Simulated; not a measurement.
# In2Nd2Mn2, PBE: a self-consistent calculation at fixed positions

Program: an electronic-structure code (development build), plane waves with its own PAW datasets. The cell is a known structure type with other elements put in, then strained and with its atoms displaced. It was generated, and needn't be a real material.

## Input

Lengths are in Å, energies in eV and positions fractional. Keys for the starting density, mixing and convergence are left out.

```yaml
crystal:
  lattice:
    - [4.466715, 0.005373, 0.009159]
    - [0.005373, 4.477393, 0.004375]
    - [0.015011, 0.00717, 7.344372]
  atoms:
    - { symbol: In, position: [0.961195, 0.446313, 0.814958] }
    - { symbol: In, position: [0.48863, 0.028418, 0.228087] }
    - { symbol: Nd, position: [0.043779, 0.484458, 0.310176], spin: 3.0 }
    - { symbol: Nd, position: [0.543413, 0.965992, 0.726017], spin: 3.0 }
    - { symbol: Mn, position: [0.966117, 0.04856, 0.021922], spin: 4.5 }
    - { symbol: Mn, position: [0.440536, 0.48469, 0.031048], spin: 4.5 }
kpoints:
  mp_grid: { grid: [4, 4, 3], shift: [0.5, 0.5, 0.0] }
magnetization:
  spin_polarized: true
scf:
  occupations: { method: fermi_dirac }
hamiltonian:
  pseudopotentials: { kind: paw }
  xc: pbe
basis:
  ecutwfc: 420
```

## Result

- Free energy: -33654.2238 eV per cell, -5609.0373 eV per atom (its zero depends on the PAW datasets)
- Energy extrapolated to zero smearing: -33654.0081 eV per cell
- Valence electrons: 84
- k-points at the start of the run: 24
- Spin: collinear
- Total spin moment of the cell: about -1.6 μB

Electrons near each atom are the smooth valence density's integral over a sphere (radii in Å: In 1.40, Nd 1.40, Mn 1.40). The spheres may overlap, only waves up to 11 Å⁻¹ are summed, and the values aren't ionic charges. The spin moments are the program's own, from other spheres that don't overlap.

| Atom | Electrons | Spin moment, μB |
|---|---|---|
| In 1 | 11.81 | -0.02 |
| In 2 | 11.77 | -0.04 |
| Nd 3 | 11.65 | -3.31 |
| Nd 4 | 11.60 | -3.39 |
| Mn 5 | 14.51 | 2.79 |
| Mn 6 | 14.42 | 2.92 |

Long-wave Fourier components of the smooth valence density, as its integral over the cell times exp(-iG·r), in electrons:

| h k l | d, Å | Re | Im |
|---|---|---|---|
| 0 0 1 | 7.344 | 27.7 | -4.80 |
| 0 1 0 | 4.477 | -0.29 | -9.04 |
| 1 0 0 | 4.467 | 0.33 | -0.26 |
| 0 1 1 | 3.826 | -2.80 | -6.03 |
| 1 0 1 | 3.823 | -6.50 | 1.53 |
| 0 1 -1 | 3.820 | 1.43 | -6.07 |
| 1 0 -1 | 3.809 | 8.76 | -2.49 |
| 0 0 2 | 3.672 | -6.68 | -0.29 |
| 1 1 0 | 3.166 | -8.14 | 2.01 |
| 1 -1 0 | 3.158 | -8.63 | 12.8 |
| 1 1 1 | 2.912 | 24.7 | -0.31 |
| 1 -1 1 | 2.903 | 15.5 | 3.71 |
| 1 1 -1 | 2.903 | 12.8 | 3.66 |
| 1 -1 -1 | 2.900 | 19.4 | 9.43 |

This state isn't known to be the ground state. An open f shell has many self-consistent states, and a run often ends in a higher one.
